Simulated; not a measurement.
# Be4Li4P4, r2SCAN: a self-consistent calculation at fixed positions

Program: an electronic-structure code (development build), plane waves with its own PAW datasets. The cell is a known structure type with other elements put in, at an estimated volume, with no exact symmetry. It was generated, and needn't be a real material.

## Input

Lengths are in Å, energies in eV and positions fractional. Keys for the starting density, mixing and convergence are left out.

```yaml
crystal:
  lattice:
    - [3.65248056, -0.02528684, -6.08616388]
    - [-0.02349415, 3.64040317, 0.0010744]
    - [3.67287898, -0.02170247, 6.09839605]
  atoms:
    - { symbol: Be, position: [0.976165, 0.035314, 0.948686] }
    - { symbol: Be, position: [0.542148, 0.013848, 0.528434] }
    - { symbol: Be, position: [0.256299, 0.446313, 0.206349] }
    - { symbol: Be, position: [0.774155, 0.605692, 0.748442] }
    - { symbol: Li, position: [0.425924, 0.059104, 0.076037] }
    - { symbol: Li, position: [0.898369, 0.082478, 0.568105] }
    - { symbol: Li, position: [0.398438, 0.470715, 0.725416] }
    - { symbol: Li, position: [0.834974, 0.569506, 0.145216] }
    - { symbol: P, position: [0.175587, 0.960319, 0.391664] }
    - { symbol: P, position: [0.611395, 0.925414, 0.858063] }
    - { symbol: P, position: [0.121948, 0.529214, 0.9021] }
    - { symbol: P, position: [0.616442, 0.518082, 0.400071] }
kpoints:
  mp_grid: { grid: [3, 5, 3], shift: [0.5, 0.0, 0.5] }
magnetization:
  spin_polarized: false
scf:
  occupations: { method: fermi_dirac }
  lower_state_search: "off"
hamiltonian:
  pseudopotentials: { kind: paw }
  xc: r2scan
basis:
  ecutwfc: 500
```

## Result

- Free energy: -4235.1558 eV per cell, -352.9296 eV per atom (its zero depends on the PAW datasets)
- Energy extrapolated to zero smearing: -4235.1320 eV per cell
- Valence electrons: 40
- k-points at the start of the run: 23
- Spin: not polarised

Electrons near each atom are the smooth valence density's integral over a sphere (radii in Å: Be 1.31, Li 1.40, P 1.39). The spheres may overlap, only waves up to 11 Å⁻¹ are summed, and the values aren't ionic charges.

| Atom | Electrons |
|---|---|
| Be 1 | 2.06 |
| Be 2 | 2.25 |
| Be 3 | 2.21 |
| Be 4 | 2.37 |
| Li 5 | 2.78 |
| Li 6 | 2.85 |
| Li 7 | 3.08 |
| Li 8 | 2.77 |
| P 9 | 4.43 |
| P 10 | 4.85 |
| P 11 | 4.90 |
| P 12 | 4.78 |

Long-wave Fourier components of the smooth valence density, as the integral over the cell of the density times exp(-iG·r), in electrons:

| h k l | d, Å | Re | Im |
|---|---|---|---|
| 0 0 1 | 6.287 | 0.75 | 1.69 |
| 1 0 0 | 6.269 | -2.11 | 0.53 |
| 1 0 -1 | 6.092 | 3.46 | -0.52 |
| 1 0 1 | 3.662 | -0.50 | -1.82 |
| 0 1 0 | 3.640 | -0.34 | 1.35 |
| 1 0 -2 | 3.557 | 0.13 | 0.69 |
| 2 0 -1 | 3.547 | 1.02 | -1.58 |
| 0 1 -1 | 3.165 | -1.30 | 1.03 |
| 1 -1 0 | 3.163 | 1.19 | -0.42 |
| 0 0 2 | 3.144 | 1.28 | 2.30 |
| 0 1 1 | 3.136 | -1.28 | 1.04 |
| 2 0 0 | 3.134 | 0.65 | -0.85 |
| 1 1 0 | 3.132 | -1.44 | -0.21 |
| 1 -1 -1 | 3.126 | 2.28 | 0.63 |

This state isn't known to be the ground state.
